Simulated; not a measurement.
# SnVNi2, r2SCAN: a self-consistent calculation at fixed positions

Program: an electronic-structure code (development build), plane waves with its own PAW datasets. The cell is a known structure type with other elements put in, then strained and with its atoms displaced. It was generated, and needn't be a real material.

## Input

Lengths are in Å, energies in eV and positions fractional. Keys for the starting density, mixing and convergence are left out.

```yaml
crystal:
  lattice:
    - [-0.045068, 2.837865, 2.819472]
    - [2.860154, -0.102449, 2.876852]
    - [2.833751, 2.868844, -0.076047]
  atoms:
    - { symbol: Sn, position: [0.027117, 0.02692, 0.955475] }
    - { symbol: V, position: [0.471646, 0.467366, 0.516912] }
    - { symbol: Ni, position: [0.309739, 0.221237, 0.252063] }
    - { symbol: Ni, position: [0.763993, 0.715467, 0.753355] }
kpoints:
  mp_grid: { grid: [5, 5, 5], shift: [0.0, 0.5, 0.0] }
magnetization:
  spin_polarized: false
scf:
  occupations: { method: gaussian, width: 0.0744 }
  lower_state_search: "off"
hamiltonian:
  pseudopotentials: { kind: paw }
  xc: r2scan
basis:
  ecutwfc: 500
```

## Result

- Free energy: -20645.4809 eV per cell, -5161.3702 eV per atom (its zero depends on the PAW datasets)
- Energy extrapolated to zero smearing: -20645.4778 eV per cell
- Valence electrons: 63
- k-points at the start of the run: 63
- Spin: not polarised

Electrons near each atom are the smooth valence density's integral over a sphere (radii in Å: Sn 1.40, V 1.40, Ni 1.38). The spheres may overlap, only waves up to 11 Å⁻¹ are summed, and the values aren't ionic charges.

| Atom | Electrons |
|---|---|
| Sn 1 | 12.94 |
| V 2 | 12.70 |
| Ni 3 | 18.36 |
| Ni 4 | 18.29 |

Long-wave Fourier components of the smooth valence density, as the integral over the cell of the density times exp(-iG·r), in electrons:

| h k l | d, Å | Re | Im |
|---|---|---|---|
| 0 1 0 | 3.404 | -0.51 | -3.50 |
| 0 0 1 | 3.363 | -0.24 | 3.46 |
| 1 0 0 | 3.316 | -4.06 | -2.17 |
| 1 1 1 | 3.247 | 4.70 | -3.18 |
| 1 0 1 | 2.902 | -9.83 | 8.08 |
| 1 1 0 | 2.884 | -11.6 | 1.31 |
| 0 1 1 | 2.869 | -10.5 | -3.20 |
| 0 1 -1 | 2.094 | 31.9 | 4.11 |
| 1 -1 0 | 2.066 | 30.8 | -9.10 |
| 1 0 -1 | 2.041 | 31.0 | -5.19 |
| 1 2 1 | 2.026 | 30.9 | 4.55 |
| 1 1 2 | 2.015 | 31.6 | 0.70 |
| 2 1 1 | 2.000 | 29.3 | -4.28 |
| 1 -1 1 | 1.781 | -2.69 | 2.86 |

This state isn't known to be the ground state. Spin polarisation was switched off, and a magnetic state may lie much lower.
